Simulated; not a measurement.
# TiIr, r2SCAN: a self-consistent calculation at fixed positions

Program: an electronic-structure code (development build), plane waves with its own PAW datasets. The cell is a known structure type with other elements put in, at an estimated volume. It was generated, and needn't be a real material.

## Input

Lengths are in Å, energies in eV and positions fractional. Keys for the starting density, mixing and convergence are left out.

```yaml
crystal:
  lattice:
    - [3.115047, 0.0, 0.0]
    - [0.0, 3.115047, 0.0]
    - [0.0, 0.0, 3.115047]
  atoms:
    - { symbol: Ti, position: [0.5, 0.5, 0.5] }
    - { symbol: Ir, position: [0.0, 0.0, 0.0] }
kpoints:
  mp_grid: { grid: [6, 6, 6], shift: [0.5, 0.5, 0.5] }
magnetization:
  spin_polarized: false
scf:
  occupations: { method: methfessel_paxton, width: 0.0484 }
  lower_state_search: "off"
hamiltonian:
  pseudopotentials: { kind: paw }
  xc: r2scan
basis:
  ecutwfc: 500
```

## Result

- Free energy: -14454.7586 eV per cell, -7227.3793 eV per atom (its zero depends on the PAW datasets)
- Energy extrapolated to zero smearing: -14454.7584 eV per cell
- Valence electrons: 29
- k-points at the start of the run: 10
- Spin: not polarised

Electrons near each atom are the smooth valence density's integral over a sphere (radii in Å: Ti 1.40, Ir 1.40). The spheres may overlap, only waves up to 11 Å⁻¹ are summed, and the values aren't ionic charges.

| Atom | Electrons |
|---|---|
| Ti 1 | 11.12 |
| Ir 2 | 16.13 |

Long-wave Fourier components of the smooth valence density, as its integral over the cell times exp(-iG·r), in electrons:

| h k l | d, Å | Re | Im |
|---|---|---|---|
| 0 0 1 | 3.115 | 2.87 | 0.00 |
| 0 1 0 | 3.115 | 2.87 | 0.00 |
| 1 0 0 | 3.115 | 2.87 | 0.00 |
| 0 1 1 | 2.203 | 12.0 | 0.00 |
| 0 1 -1 | 2.203 | 12.0 | 0.00 |
| 1 0 1 | 2.203 | 12.0 | 0.00 |
| 1 0 -1 | 2.203 | 12.0 | 0.00 |
| 1 1 0 | 2.203 | 12.0 | 0.00 |
| 1 -1 0 | 2.203 | 12.0 | 0.00 |
| 1 1 1 | 1.798 | 0.41 | 0.00 |
| 1 1 -1 | 1.798 | 0.41 | 0.00 |
| 1 -1 1 | 1.798 | 0.41 | 0.00 |
| 1 -1 -1 | 1.798 | 0.41 | 0.00 |
| 0 0 2 | 1.558 | 6.40 | 0.00 |

This state isn't known to be the ground state.
